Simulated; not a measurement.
# Ni2Al4O7, PBE: a self-consistent calculation at fixed positions

Program: an electronic-structure code (development build), plane waves with its own PAW datasets. The cell is a known structure type with other elements put in, at an estimated volume. It was generated, and needn't be a real material.

## Input

Lengths are in Å, energies in eV and positions fractional. Keys for the starting density, mixing and convergence are left out.

```yaml
crystal:
  lattice:
    - [0.0, 4.01449956, 4.01449956]
    - [4.01449956, 0.0, 4.01449956]
    - [4.01449956, 4.01449956, 0.0]
  atoms:
    - { symbol: Ni, position: [0.0, 0.0, 0.0] }
    - { symbol: Ni, position: [0.25, 0.25, 0.25] }
    - { symbol: Al, position: [0.6158, 0.6158, 0.6158] }
    - { symbol: Al, position: [0.1526, 0.6158, 0.6158] }
    - { symbol: Al, position: [0.6158, 0.6158, 0.1526] }
    - { symbol: Al, position: [0.6158, 0.1526, 0.6158] }
    - { symbol: O, position: [0.757, 0.243, 0.243] }
    - { symbol: O, position: [0.757, 0.243, 0.757] }
    - { symbol: O, position: [0.243, 0.757, 0.757] }
    - { symbol: O, position: [0.243, 0.757, 0.243] }
    - { symbol: O, position: [0.757, 0.757, 0.243] }
    - { symbol: O, position: [0.243, 0.243, 0.757] }
    - { symbol: O, position: [0.75, 0.75, 0.75] }
  symmetry: { detect: false, time_reversal: true }
kpoints:
  mp_grid: { grid: [4, 4, 4], shift: [0.0, 0.0, 0.0] }
magnetization:
  spin_polarized: true
scf:
  occupations: { method: methfessel_paxton, width: 0.2003 }
  lower_state_search: "off"
hamiltonian:
  pseudopotentials: { kind: paw }
  xc: pbe
basis:
  ecutwfc: 420
```

## Result

- Free energy: -17807.4177 eV per cell, -1369.8014 eV per atom (its zero depends on the PAW datasets)
- Energy extrapolated to zero smearing: -17807.4102 eV per cell
- Valence electrons: 90
- k-points at the start of the run: 36
- Spin: collinear
- Total spin moment of the cell: about 2.3 μB

Electrons near each atom are the smooth valence density's integral over a sphere (radii in Å: Ni 1.38, Al 1.40, O 0.95). The spheres may overlap, only waves up to 11 Å⁻¹ are summed, and the values aren't ionic charges. The spin moments are the program's own, from other spheres that don't overlap.

| Atom | Electrons | Spin moment, μB |
|---|---|---|
| Ni 1 | 18.36 | 1.32 |
| Ni 2 | 16.86 | 0.87 |
| Al 3 | 4.63 | 0.00 |
| Al 4 | 4.63 | 0.00 |
| Al 5 | 4.63 | 0.00 |
| Al 6 | 4.63 | 0.00 |
| O 7 | 5.87 | 0.02 |
| O 8 | 5.87 | 0.02 |
| O 9 | 5.87 | 0.03 |
| O 10 | 5.87 | 0.03 |
| O 11 | 5.87 | 0.03 |
| O 12 | 5.87 | 0.02 |
| O 13 | 5.91 | 0.00 |

Long-wave Fourier components of the smooth valence density, as its integral over the cell times exp(-iG·r), in electrons:

| h k l | d, Å | Re | Im |
|---|---|---|---|
| 0 0 1 | 4.636 | 14.7 | -8.89 |
| 0 1 0 | 4.636 | 14.7 | -8.89 |
| 1 0 0 | 4.636 | 14.7 | -8.89 |
| 1 1 1 | 4.636 | 14.7 | 8.89 |
| 0 1 1 | 4.014 | 5.87 | 0.00 |
| 1 0 1 | 4.014 | 5.87 | 0.00 |
| 1 1 0 | 4.014 | 5.87 | 0.00 |
| 0 1 -1 | 2.839 | 22.2 | 0.00 |
| 1 0 -1 | 2.839 | 22.2 | 0.00 |
| 1 1 2 | 2.839 | 22.2 | 0.00 |
| 1 2 1 | 2.839 | 22.2 | 0.00 |
| 1 -1 0 | 2.839 | 22.2 | 0.00 |
| 2 1 1 | 2.839 | 22.2 | 0.00 |
| 0 1 2 | 2.421 | 11.8 | 8.48 |

This state isn't known to be the ground state.
